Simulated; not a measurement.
# ZnGeLi2, r2SCAN: a self-consistent calculation at fixed positions

Program: an electronic-structure code (development build), plane waves with its own PAW datasets. The cell matches entry 1528672 of the Crystallography Open Database, at 1.031 times its volume per atom.

## Input

Lengths are in Å, energies in eV and positions fractional. Keys for the starting density, mixing and convergence are left out.

```yaml
crystal:
  lattice:
    - [0.0, 3.088041, 3.088041]
    - [3.088041, 0.0, 3.088041]
    - [3.088041, 3.088041, 0.0]
  atoms:
    - { symbol: Zn, position: [0.75, 0.75, 0.75] }
    - { symbol: Ge, position: [0.5, 0.5, 0.5] }
    - { symbol: Li, position: [0.0, 0.0, 0.0] }
    - { symbol: Li, position: [0.25, 0.25, 0.25] }
kpoints:
  mp_grid: { grid: [5, 5, 5], shift: [0.0, 0.0, 0.0] }
magnetization:
  spin_polarized: false
scf:
  occupations: { method: fermi_dirac, width: 0.0178 }
  lower_state_search: "off"
hamiltonian:
  pseudopotentials: { kind: paw }
  xc: r2scan
basis:
  ecutwfc: 500
```

## Result

- Free energy: -8040.1978 eV per cell, -2010.0495 eV per atom (its zero depends on the PAW datasets)
- Energy extrapolated to zero smearing: -8040.1978 eV per cell
- Valence electrons: 32
- k-points at the start of the run: 10
- Spin: not polarised

Electrons near each atom are the smooth valence density's integral over a sphere (radii in Å: Zn 1.40, Ge 1.40, Li 1.40). The spheres may overlap, only waves up to 11 Å⁻¹ are summed, and the values aren't ionic charges.

| Atom | Electrons |
|---|---|
| Zn 1 | 11.28 |
| Ge 2 | 13.03 |
| Li 3 | 2.69 |
| Li 4 | 2.77 |

Long-wave Fourier components of the smooth valence density, as the integral over the cell of the density times exp(-iG·r), in electrons:

| h k l | d, Å | Re | Im |
|---|---|---|---|
| 0 0 1 | 3.566 | -8.67 | 7.20 |
| 0 1 0 | 3.566 | -8.67 | 7.20 |
| 1 0 0 | 3.566 | -8.67 | 7.20 |
| 1 1 1 | 3.566 | -8.67 | -7.20 |
| 0 1 1 | 3.088 | 1.29 | 0.00 |
| 1 0 1 | 3.088 | 1.29 | 0.00 |
| 1 1 0 | 3.088 | 1.29 | 0.00 |
| 0 1 -1 | 2.184 | 17.7 | 0.00 |
| 1 0 -1 | 2.184 | 17.7 | 0.00 |
| 1 1 2 | 2.184 | 17.7 | 0.00 |
| 1 2 1 | 2.184 | 17.7 | 0.00 |
| 1 -1 0 | 2.184 | 17.7 | 0.00 |
| 2 1 1 | 2.184 | 17.7 | 0.00 |
| 0 1 2 | 1.862 | -5.36 | -4.54 |

This state isn't known to be the ground state.
